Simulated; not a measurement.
# Rh2SmGe2, r2SCAN: a self-consistent calculation at fixed positions

Program: an electronic-structure code (development build), plane waves with its own PAW datasets. The cell matches entry 1538020 of the Crystallography Open Database, at 0.980 times its volume per atom.

## Input

Lengths are in Å, energies in eV and positions fractional. Keys for the starting density, mixing and convergence are left out.

```yaml
crystal:
  lattice:
    - [0.0, 4.097705, 0.0]
    - [4.097705, 0.0, 0.0]
    - [2.048852, 2.048852, -5.118406]
  atoms:
    - { symbol: Rh, position: [0.75, 0.25, 0.5] }
    - { symbol: Rh, position: [0.25, 0.75, 0.5] }
    - { symbol: Sm, position: [0.0, 0.0, 0.0] }
    - { symbol: Ge, position: [0.375, 0.375, 0.25] }
    - { symbol: Ge, position: [0.625, 0.625, 0.75] }
kpoints:
  mp_grid: { grid: [5, 5, 4], shift: [0.0, 0.0, 0.0] }
magnetization:
  spin_polarized: false
scf:
  occupations: { method: gaussian, width: 0.0257 }
hamiltonian:
  pseudopotentials: { kind: paw }
  xc: r2scan
basis:
  ecutwfc: 500
```

## Result

- Free energy: -29694.0848 eV per cell, -5938.8170 eV per atom (its zero depends on the PAW datasets)
- Energy extrapolated to zero smearing: -29694.0840 eV per cell
- Valence electrons: 78
- k-points at the start of the run: 51 (the crystal's symmetry wasn't imposed)
- Spin: not polarised

Electrons near each atom are the smooth valence density's integral over a sphere (radii in Å: Rh 1.40, Sm 1.40, Ge 1.40). The spheres may overlap, only waves up to 11 Å⁻¹ are summed, and the values aren't ionic charges.

| Atom | Electrons |
|---|---|
| Rh 1 | 16.55 |
| Rh 2 | 16.55 |
| Sm 3 | 13.77 |
| Ge 4 | 13.53 |
| Ge 5 | 13.53 |

Long-wave Fourier components of the smooth valence density, as its integral over the cell times exp(-iG·r), in electrons:

| h k l | d, Å | Re | Im |
|---|---|---|---|
| 0 0 1 | 5.118 | -16.3 | 0.00 |
| 0 1 0 | 3.804 | -4.86 | 0.00 |
| 1 0 0 | 3.804 | -4.85 | 0.00 |
| 0 1 1 | 3.804 | -4.86 | 0.00 |
| 1 0 1 | 3.804 | -4.85 | 0.00 |
| 1 -1 0 | 2.897 | 6.46 | 0.00 |
| 1 1 1 | 2.897 | 6.46 | 0.00 |
| 0 1 -1 | 2.622 | 20.1 | 0.00 |
| 1 0 -1 | 2.622 | 20.1 | 0.00 |
| 0 1 2 | 2.622 | 20.1 | 0.00 |
| 1 0 2 | 2.622 | 20.1 | 0.00 |
| 0 0 2 | 2.559 | 7.94 | 0.00 |
| 1 1 0 | 2.522 | 25.3 | 0.00 |
| 1 -1 1 | 2.522 | 25.3 | 0.00 |

This state isn't known to be the ground state.
